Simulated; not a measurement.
# NiCl2, PBE: a self-consistent calculation at fixed positions

Program: an electronic-structure code (development build), plane waves with its own PAW datasets. The cell is a known structure type with other elements put in, then strained and with its atoms displaced. It was generated, and needn't be a real material.

## Input

Lengths are in Å, energies in eV and positions fractional. Keys for the starting density, mixing and convergence are left out.

```yaml
crystal:
  lattice:
    - [1.742526, 3.114772, -0.013766]
    - [-1.789452, 3.141864, -0.019134]
    - [0.008884, -0.031432, 5.882046]
  atoms:
    - { symbol: Ni, position: [0.998367, 0.965671, 0.002158] }
    - { symbol: Cl, position: [0.360413, 0.297475, 0.245661] }
    - { symbol: Cl, position: [0.654688, 0.70176, 0.749004] }
kpoints:
  mp_grid: { grid: [6, 6, 3], shift: [0.0, 0.0, 0.0] }
magnetization:
  spin_polarized: false
scf:
  occupations: { method: fermi_dirac }
  lower_state_search: "off"
hamiltonian:
  pseudopotentials: { kind: paw }
  xc: pbe
basis:
  ecutwfc: 420
```

## Result

- Free energy: -7999.6642 eV per cell, -2666.5547 eV per atom (its zero depends on the PAW datasets)
- Energy extrapolated to zero smearing: -7999.5508 eV per cell
- Valence electrons: 32
- k-points at the start of the run: 56
- Spin: not polarised

Electrons near each atom are the smooth valence density's integral over a sphere (radii in Å: Ni 1.38, Cl 1.28). The spheres may overlap, only waves up to 11 Å⁻¹ are summed, and the values aren't ionic charges.

| Atom | Electrons |
|---|---|
| Ni 1 | 17.11 |
| Cl 2 | 6.14 |
| Cl 3 | 6.13 |

Long-wave Fourier components of the smooth valence density, as its integral over the cell times exp(-iG·r), in electrons:

| h k l | d, Å | Re | Im |
|---|---|---|---|
| 0 0 1 | 5.882 | 16.5 | -0.21 |
| 1 1 0 | 3.128 | 9.11 | 3.28 |
| 0 1 0 | 3.096 | 11.2 | 2.92 |
| 1 0 0 | 3.056 | 9.33 | 0.35 |
| 0 0 2 | 2.941 | 6.66 | -0.59 |
| 1 1 -1 | 2.774 | 7.57 | 3.43 |
| 1 1 1 | 2.750 | 17.5 | 2.59 |
| 0 1 -1 | 2.748 | 18.3 | 2.87 |
| 0 1 1 | 2.731 | 6.89 | 2.50 |
| 1 0 -1 | 2.715 | 17.5 | 0.01 |
| 1 0 1 | 2.709 | 8.07 | 0.11 |
| 1 1 -2 | 2.154 | 12.7 | 2.65 |
| 0 1 -2 | 2.140 | 11.9 | 2.65 |
| 1 1 2 | 2.131 | 12.9 | 2.18 |

This state isn't known to be the ground state.
